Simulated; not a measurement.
# CH2F, a composed functional: a self-consistent calculation at fixed positions

Program: an electronic-structure code (development build), plane waves with its own PAW datasets. The system is an isolated atom, molecule or cluster in a periodic box.

## Input

Lengths are in Å, energies in eV and positions fractional. Keys for the starting density, mixing and convergence are left out.

```yaml
crystal:
  lattice:
    - [9.379434, 0.0, 0.0]
    - [0.0, 10.303139, 0.0]
    - [0.0, 0.0, 9.855436]
  atoms:
    - { symbol: C, position: [0.512514859, 0.512712085, 0.444143507], spin: 1.0 }
    - { symbol: H, position: [0.431511544, 0.583836466, 0.429374566] }
    - { symbol: F, position: [0.568488456, 0.529900485, 0.570625434] }
    - { symbol: H, position: [0.47113478, 0.416163534, 0.435902789] }
kpoints:
  mp_grid: { grid: [1, 1, 1], shift: [0.0, 0.0, 0.0] }
magnetization:
  spin_polarized: true
scf:
  occupations: { method: fermi_dirac }
hamiltonian:
  pseudopotentials: { kind: paw }
  xc: { exchange: { pbe: 0.46, rpbe: 0.54 }, correlation: pbe }
basis:
  ecutwfc: 420
```

## Result

- Free energy: -1090.7252 eV per cell, -272.6813 eV per atom (its zero depends on the PAW datasets)
- Energy extrapolated to zero smearing: -1090.7252 eV per cell
- Valence electrons: 13
- k-points at the start of the run: 1
- Spin: collinear
- Total spin moment of the cell: about 1.0 μB

Electrons near each atom are the smooth valence density's integral over a sphere (radii in Å: C 1.06, H 0.66, F 0.96). The spheres may overlap, only waves up to 11 Å⁻¹ are summed, and the values aren't ionic charges. The spin moments are the program's own, from other spheres that don't overlap.

| Atom | Electrons | Spin moment, μB |
|---|---|---|
| C 1 | 4.54 | 0.16 |
| H 2 | 0.91 | 0.01 |
| F 3 | 6.80 | 0.10 |
| H 4 | 0.90 | 0.01 |

Long-wave Fourier components of the smooth valence density, as its integral over the cell times exp(-iG·r), in electrons:

| h k l | d, Å | Re | Im |
|---|---|---|---|
| 0 1 0 | 10.303 | -12.2 | 1.61 |
| 0 0 1 | 9.855 | -11.4 | 0.92 |
| 1 0 0 | 9.379 | -11.7 | 2.69 |
| 0 1 1 | 7.122 | 10.3 | -2.39 |
| 0 1 -1 | 7.122 | 11.1 | -0.42 |
| 1 1 0 | 6.936 | 10.5 | -4.03 |
| 1 -1 0 | 6.936 | 11.4 | -1.22 |
| 1 0 1 | 6.794 | 9.00 | -3.06 |
| 1 0 -1 | 6.794 | 11.6 | -1.63 |
| 1 1 1 | 5.672 | -7.65 | 4.04 |
| 1 1 -1 | 5.672 | -10.9 | 3.00 |
| 1 -1 1 | 5.672 | -9.21 | 2.10 |
| 1 -1 -1 | 5.672 | -10.9 | 0.03 |
| 0 2 0 | 5.152 | 10.1 | -2.88 |

This state isn't known to be the ground state.
